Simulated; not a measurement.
# LiS, PBE: a self-consistent calculation at fixed positions

Program: an electronic-structure code (development build), plane waves with its own PAW datasets. The cell is a known structure type with other elements put in, at an estimated volume. It was generated, and needn't be a real material.

## Input

Lengths are in Å, energies in eV and positions fractional. Keys for the starting density, mixing and convergence are left out.

```yaml
crystal:
  lattice:
    - [0.0, 2.574766, 2.574766]
    - [2.574766, 0.0, 2.574766]
    - [2.574766, 2.574766, 0.0]
  atoms:
    - { symbol: Li, position: [0.0, 0.0, 0.0] }
    - { symbol: S, position: [0.5, 0.5, 0.5] }
kpoints:
  mp_grid: { grid: [6, 6, 6], shift: [0.0, 0.0, 0.0] }
magnetization:
  spin_polarized: false
scf:
  occupations: { method: fermi_dirac }
  lower_state_search: "off"
hamiltonian:
  pseudopotentials: { kind: paw }
  xc: pbe
basis:
  ecutwfc: 420
```

## Result

- Free energy: -1107.8185 eV per cell, -553.9093 eV per atom (its zero depends on the PAW datasets)
- Energy extrapolated to zero smearing: -1107.7870 eV per cell
- Valence electrons: 9
- k-points at the start of the run: 16
- Spin: not polarised

Electrons near each atom are the smooth valence density's integral over a sphere (radii in Å: Li 1.40, S 1.32). The spheres may overlap, only waves up to 11 Å⁻¹ are summed, and the values aren't ionic charges.

| Atom | Electrons |
|---|---|
| Li 1 | 2.78 |
| S 2 | 5.07 |

Long-wave Fourier components of the smooth valence density, as its integral over the cell times exp(-iG·r), in electrons:

| h k l | d, Å | Re | Im |
|---|---|---|---|
| 0 0 1 | 2.973 | -0.71 | 0.00 |
| 0 1 0 | 2.973 | -0.71 | 0.00 |
| 1 0 0 | 2.973 | -0.71 | 0.00 |
| 1 1 1 | 2.973 | -0.71 | 0.00 |
| 0 1 1 | 2.575 | 3.54 | 0.00 |
| 1 0 1 | 2.575 | 3.54 | 0.00 |
| 1 1 0 | 2.575 | 3.54 | 0.00 |
| 0 1 -1 | 1.821 | 1.87 | 0.00 |
| 1 0 -1 | 1.821 | 1.87 | 0.00 |
| 1 1 2 | 1.821 | 1.87 | 0.00 |
| 1 2 1 | 1.821 | 1.87 | 0.00 |
| 1 -1 0 | 1.821 | 1.87 | 0.00 |
| 2 1 1 | 1.821 | 1.87 | 0.00 |
| 0 1 2 | 1.553 | 1.21 | 0.00 |

This state isn't known to be the ground state.
